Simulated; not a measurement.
# TeNi2O6, r2SCAN: a self-consistent calculation at fixed positions

Program: an electronic-structure code (development build), plane waves with its own PAW datasets. The cell is a crystal's, with a point defect. It was generated, and needn't be a real material.

## Input

Lengths are in Å, energies in eV and positions fractional. Keys for the starting density, mixing and convergence are left out.

```yaml
crystal:
  lattice:
    - [2.508024, 4.549969, -0.003327]
    - [-2.436104, 4.508446, -0.071105]
    - [-2.399194, 1.450369, 4.721093]
  atoms:
    - { symbol: Te, position: [0.684483, 0.620927, 0.088078] }
    - { symbol: Ni, position: [0.522326, 0.031029, 0.515736] }
    - { symbol: Ni, position: [0.199775, 0.56085, 0.594686] }
    - { symbol: O, position: [0.896984, 0.503987, 0.847144] }
    - { symbol: O, position: [0.650071, 0.987385, 0.86749] }
    - { symbol: O, position: [0.231537, 0.781729, 0.819081] }
    - { symbol: O, position: [0.439956, 0.700227, 0.328016] }
    - { symbol: O, position: [0.850325, 0.108136, 0.360008] }
    - { symbol: O, position: [0.123517, 0.469061, 0.341629] }
kpoints:
  mp_grid: { grid: [4, 5, 4], shift: [0.5, 0.0, 0.5] }
magnetization:
  spin_polarized: false
scf:
  occupations: { method: cold, width: 0.0431 }
  lower_state_search: "off"
hamiltonian:
  pseudopotentials: { kind: paw }
  xc: r2scan
basis:
  ecutwfc: 500
```

## Result

- Free energy: -22082.0909 eV per cell, -2453.5657 eV per atom (its zero depends on the PAW datasets)
- Energy extrapolated to zero smearing: -22082.0915 eV per cell
- Valence electrons: 88
- k-points at the start of the run: 40
- Spin: not polarised

Electrons near each atom are the smooth valence density's integral over a sphere (radii in Å: Te 1.40, Ni 1.38, O 0.95). The spheres may overlap, only waves up to 11 Å⁻¹ are summed, and the values aren't ionic charges.

| Atom | Electrons |
|---|---|
| Te 1 | 15.77 |
| Ni 2 | 17.75 |
| Ni 3 | 17.91 |
| O 4 | 5.78 |
| O 5 | 5.97 |
| O 6 | 5.41 |
| O 7 | 5.71 |
| O 8 | 5.60 |
| O 9 | 5.69 |

Long-wave Fourier components of the smooth valence density, as its integral over the cell times exp(-iG·r), in electrons:

| h k l | d, Å | Re | Im |
|---|---|---|---|
| 0 0 1 | 4.766 | -18.1 | 3.88 |
| 1 1 0 | 4.338 | -15.6 | 10.0 |
| 1 0 0 | 4.197 | -11.2 | -0.96 |
| 0 1 1 | 4.090 | -10.9 | 8.62 |
| 1 1 1 | 3.797 | -8.94 | -28.5 |
| 0 1 0 | 3.742 | -8.47 | 15.9 |
| 1 0 -1 | 3.702 | -4.17 | 16.4 |
| 1 1 -1 | 2.829 | 17.0 | -18.8 |
| 1 0 1 | 2.788 | 14.3 | 20.5 |
| 0 1 2 | 2.710 | 13.0 | 10.9 |
| 2 1 0 | 2.596 | 26.4 | -4.23 |
| 1 2 1 | 2.557 | 17.0 | -2.99 |
| 1 -1 -1 | 2.471 | 18.6 | -0.86 |
| 0 1 -1 | 2.417 | -3.36 | 5.06 |

This state isn't known to be the ground state.
